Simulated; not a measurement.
# Cu2TmGe2, PBE +U: a self-consistent calculation at fixed positions

Program: an electronic-structure code (development build), plane waves with its own PAW datasets. The cell is strained, with displaced atoms. It was generated, and needn't be a real material.

## Input

Lengths are in Å, energies in eV and positions fractional. Keys for the starting density, mixing and convergence are left out.

```yaml
crystal:
  lattice:
    - [-0.020896, 4.104051, 0.066513]
    - [4.178028, -0.020896, -0.032765]
    - [2.120957, 1.955524, -5.049956]
  atoms:
    - { symbol: Cu, position: [0.424367, 0.329849, 0.210734], spin: 0.7 }
    - { symbol: Cu, position: [0.66958, 0.589269, 0.776992], spin: 0.7 }
    - { symbol: Tm, position: [0.016537, 0.995603, 0.990277], spin: 1.4 }
    - { symbol: Ge, position: [0.756312, 0.273906, 0.50717], spin: 0.0 }
    - { symbol: Ge, position: [0.23787, 0.796883, 0.504], spin: 0.0 }
  symmetry: { detect: false, time_reversal: true }
kpoints:
  mp_grid: { grid: [5, 5, 4], shift: [0.5, 0.0, 0.0] }
magnetization:
  spin_polarized: true
scf:
  occupations: { method: fermi_dirac }
hamiltonian:
  pseudopotentials: { kind: paw }
  xc: pbe
  hubbard:
    projectors: all-electron-ortho-atomic
    sites:
      - { species: Cu, l: d, u_eff: 3.71 }
      - { species: Tm, l: f, u_eff: 3.6 }
basis:
  ecutwfc: 420
```

## Result

- Free energy: -34751.1792 eV per cell, -6950.2358 eV per atom (its zero depends on the PAW datasets)
- Energy extrapolated to zero smearing: -34751.1146 eV per cell
- Valence electrons: 89
- k-points at the start of the run: 51
- Spin: collinear
- Total spin moment of the cell: about 1.4 μB

Electrons near each atom are the smooth valence density's integral over a sphere (radii in Å: Cu 1.40, Tm 1.40, Ge 1.40). The spheres may overlap, only waves up to 11 Å⁻¹ are summed, and the values aren't ionic charges. The spin moments are the program's own, from other spheres that don't overlap.

| Atom | Electrons | Spin moment, μB |
|---|---|---|
| Cu 1 | 18.95 | 0.00 |
| Cu 2 | 18.94 | 0.00 |
| Tm 3 | 20.84 | 1.35 |
| Ge 4 | 13.01 | 0.00 |
| Ge 5 | 13.14 | 0.00 |

Long-wave Fourier components of the smooth valence density, as the integral over the cell of the density times exp(-iG·r), in electrons:

| h k l | d, Å | Re | Im |
|---|---|---|---|
| 0 0 1 | 5.064 | 2.69 | 2.32 |
| 0 1 1 | 3.884 | -9.85 | -6.01 |
| 1 0 0 | 3.847 | -3.08 | 4.89 |
| 0 1 0 | 3.840 | -1.99 | -5.41 |
| 1 0 1 | 3.759 | -9.46 | 6.01 |
| 1 -1 0 | 2.941 | 21.6 | -21.7 |
| 1 1 1 | 2.913 | 25.0 | 4.23 |
| 1 0 -1 | 2.650 | 27.4 | -7.26 |
| 0 1 2 | 2.647 | 23.9 | 4.89 |
| 0 1 -1 | 2.606 | 28.1 | 3.12 |
| 1 -1 -1 | 2.583 | 36.5 | -1.74 |
| 1 0 2 | 2.566 | 25.5 | -2.01 |
| 1 1 0 | 2.539 | 30.7 | -4.60 |
| 0 0 2 | 2.532 | 6.91 | -1.35 |

A later search on this cell and these settings reached a lower state, so the state above isn't the ground state. An open f shell has many self-consistent states, and a run often ends in a higher one.
